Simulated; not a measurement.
# Ge2Ba2Ag4Se8, PBE: a self-consistent calculation at fixed positions

Program: an electronic-structure code (development build), plane waves with its own PAW datasets. The cell is a slab in vacuum. It was generated, and needn't be a real material.

## Input

Lengths are in Å, energies in eV and positions fractional. Keys for the starting density, mixing and convergence are left out.

```yaml
crystal:
  lattice:
    - [6.36126, 0.0, 0.0]
    - [-2.440001, -5.870373, 0.0]
    - [0.0, 0.0, 21.109098]
  atoms:
    - { symbol: Ge, position: [0.263728, 0.747792, 0.142474] }
    - { symbol: Ge, position: [0.8516, 0.196331, 0.387044] }
    - { symbol: Ba, position: [0.977381, 0.040816, 0.018807] }
    - { symbol: Ba, position: [0.542033, 0.456988, 0.271318] }
    - { symbol: Ag, position: [0.585416, 0.420659, 0.071657] }
    - { symbol: Ag, position: [0.156925, 0.82194, 0.322591] }
    - { symbol: Ag, position: [0.933229, 0.065767, 0.215449] }
    - { symbol: Ag, position: [0.514779, 0.471768, 0.457336] }
    - { symbol: Se, position: [0.471125, 0.905269, 0.226676] }
    - { symbol: Se, position: [0.032214, 0.314637, 0.478743] }
    - { symbol: Se, position: [0.259824, 0.378578, 0.131939] }
    - { symbol: Se, position: [0.831862, 0.81487, 0.388865] }
    - { symbol: Se, position: [0.912043, 0.736276, 0.151588] }
    - { symbol: Se, position: [0.458304, 0.112339, 0.395414] }
    - { symbol: Se, position: [0.465389, 0.95342, 0.04511] }
    - { symbol: Se, position: [0.006253, 0.37495, 0.30363] }
kpoints:
  mp_grid: { grid: [3, 3, 1], shift: [0.0, 0.0, 0.0] }
magnetization:
  spin_polarized: false
scf:
  occupations: { method: fermi_dirac }
  lower_state_search: "off"
hamiltonian:
  pseudopotentials: { kind: paw }
  xc: pbe
basis:
  ecutwfc: 420
```

## Result

- Free energy: -94610.0296 eV per cell, -5913.1269 eV per atom (its zero depends on the PAW datasets)
- Energy extrapolated to zero smearing: -94609.9355 eV per cell
- Valence electrons: 252
- k-points at the start of the run: 5
- Spin: not polarised

Electrons near each atom are the smooth valence density's integral over a sphere (radii in Å: Ge 1.40, Ba 1.40, Ag 1.40, Se 1.40). The spheres may overlap, only waves up to 11 Å⁻¹ are summed, and the values aren't ionic charges.

| Atom | Electrons |
|---|---|
| Ge 1 | 13.37 |
| Ge 2 | 13.55 |
| Ba 3 | 7.33 |
| Ba 4 | 7.35 |
| Ag 5 | 18.06 |
| Ag 6 | 18.09 |
| Ag 7 | 18.08 |
| Ag 8 | 17.90 |
| Se 9 | 15.21 |
| Se 10 | 15.00 |
| Se 11 | 15.22 |
| Se 12 | 15.09 |
| Se 13 | 15.23 |
| Se 14 | 15.11 |
| Se 15 | 15.00 |
| Se 16 | 15.36 |

Long-wave Fourier components of the smooth valence density, as its integral over the cell times exp(-iG·r), in electrons:

| h k l | d, Å | Re | Im |
|---|---|---|---|
| 0 0 1 | 21.109 | -7.36 | -161 |
| 0 0 2 | 10.555 | -0.15 | 3.15 |
| 0 0 3 | 7.036 | -6.44 | -59.7 |
| 1 0 0 | 5.874 | 4.46 | -3.70 |
| 0 1 0 | 5.870 | 10.1 | -8.50 |
| 1 0 1 | 5.659 | -24.3 | -26.1 |
| 1 0 -1 | 5.659 | -12.5 | 0.82 |
| 0 1 1 | 5.656 | 17.6 | 8.46 |
| 0 1 -1 | 5.656 | 2.66 | 37.0 |
| 1 -1 0 | 5.290 | 3.32 | 4.40 |
| 0 0 4 | 5.277 | -17.3 | 8.31 |
| 1 0 2 | 5.133 | -48.7 | 24.7 |
| 1 0 -2 | 5.133 | -11.7 | -5.57 |
| 1 -1 1 | 5.131 | 0.53 | -3.92 |

This state isn't known to be the ground state.
